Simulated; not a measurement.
# Ni6MnTl8, r2SCAN: a self-consistent calculation at fixed positions

Program: an electronic-structure code (development build), plane waves with its own PAW datasets. The cell is a known structure type with other elements put in, at an estimated volume. It was generated, and needn't be a real material.

## Input

Lengths are in Å, energies in eV and positions fractional. Keys for the starting density, mixing and convergence are left out.

```yaml
crystal:
  lattice:
    - [0.0, 5.508934, 5.508934]
    - [5.508934, 0.0, 5.508934]
    - [5.508934, 5.508934, 0.0]
  atoms:
    - { symbol: Ni, position: [0.5, 0.0, 0.0] }
    - { symbol: Ni, position: [0.5, 0.0, 0.5] }
    - { symbol: Ni, position: [0.0, 0.5, 0.5] }
    - { symbol: Ni, position: [0.0, 0.5, 0.0] }
    - { symbol: Ni, position: [0.5, 0.5, 0.0] }
    - { symbol: Ni, position: [0.0, 0.0, 0.5] }
    - { symbol: Mn, position: [0.0, 0.0, 0.0] }
    - { symbol: Tl, position: [0.25, 0.25, 0.25] }
    - { symbol: Tl, position: [0.75, 0.75, 0.75] }
    - { symbol: Tl, position: [0.769, 0.231, 0.231] }
    - { symbol: Tl, position: [0.231, 0.769, 0.231] }
    - { symbol: Tl, position: [0.231, 0.769, 0.769] }
    - { symbol: Tl, position: [0.769, 0.231, 0.769] }
    - { symbol: Tl, position: [0.231, 0.231, 0.769] }
    - { symbol: Tl, position: [0.769, 0.769, 0.231] }
kpoints:
  mp_grid: { grid: [3, 3, 3], shift: [0.0, 0.0, 0.0] }
magnetization:
  spin_polarized: false
scf:
  occupations: { method: fermi_dirac }
  lower_state_search: "off"
hamiltonian:
  pseudopotentials: { kind: paw }
  xc: r2scan
basis:
  ecutwfc: 500
```

## Result

- Free energy: -130633.6431 eV per cell, -8708.9095 eV per atom (its zero depends on the PAW datasets)
- Energy extrapolated to zero smearing: -130633.4622 eV per cell
- Valence electrons: 227
- k-points at the start of the run: 4
- Spin: not polarised

Electrons near each atom are the smooth valence density's integral over a sphere (radii in Å: Ni 1.38, Mn 1.40, Tl 1.40). The spheres may overlap, only waves up to 11 Å⁻¹ are summed, and the values aren't ionic charges.

| Atom | Electrons |
|---|---|
| Ni 1 | 17.34 |
| Ni 2 | 17.34 |
| Ni 3 | 17.34 |
| Ni 4 | 17.34 |
| Ni 5 | 17.34 |
| Ni 6 | 17.34 |
| Mn 7 | 14.76 |
| Tl 8 | 11.33 |
| Tl 9 | 11.33 |
| Tl 10 | 11.36 |
| Tl 11 | 11.36 |
| Tl 12 | 11.36 |
| Tl 13 | 11.36 |
| Tl 14 | 11.36 |
| Tl 15 | 11.36 |

Long-wave Fourier components of the smooth valence density, as its integral over the cell times exp(-iG·r), in electrons:

| h k l | d, Å | Re | Im |
|---|---|---|---|
| 0 0 1 | 6.361 | 21.6 | 0.00 |
| 0 1 0 | 6.361 | 21.6 | 0.00 |
| 1 0 0 | 6.361 | 21.6 | 0.00 |
| 1 1 1 | 6.361 | 21.6 | 0.00 |
| 0 1 1 | 5.509 | -19.0 | 0.00 |
| 1 0 1 | 5.509 | -19.0 | 0.00 |
| 1 1 0 | 5.509 | -19.0 | 0.00 |
| 0 1 -1 | 3.895 | -17.3 | 0.00 |
| 1 0 -1 | 3.895 | -17.3 | 0.00 |
| 1 1 2 | 3.895 | -17.3 | 0.00 |
| 1 2 1 | 3.895 | -17.3 | 0.00 |
| 1 -1 0 | 3.895 | -17.3 | 0.00 |
| 2 1 1 | 3.895 | -17.3 | 0.00 |
| 0 1 2 | 3.322 | 9.38 | 0.00 |

This state isn't known to be the ground state.
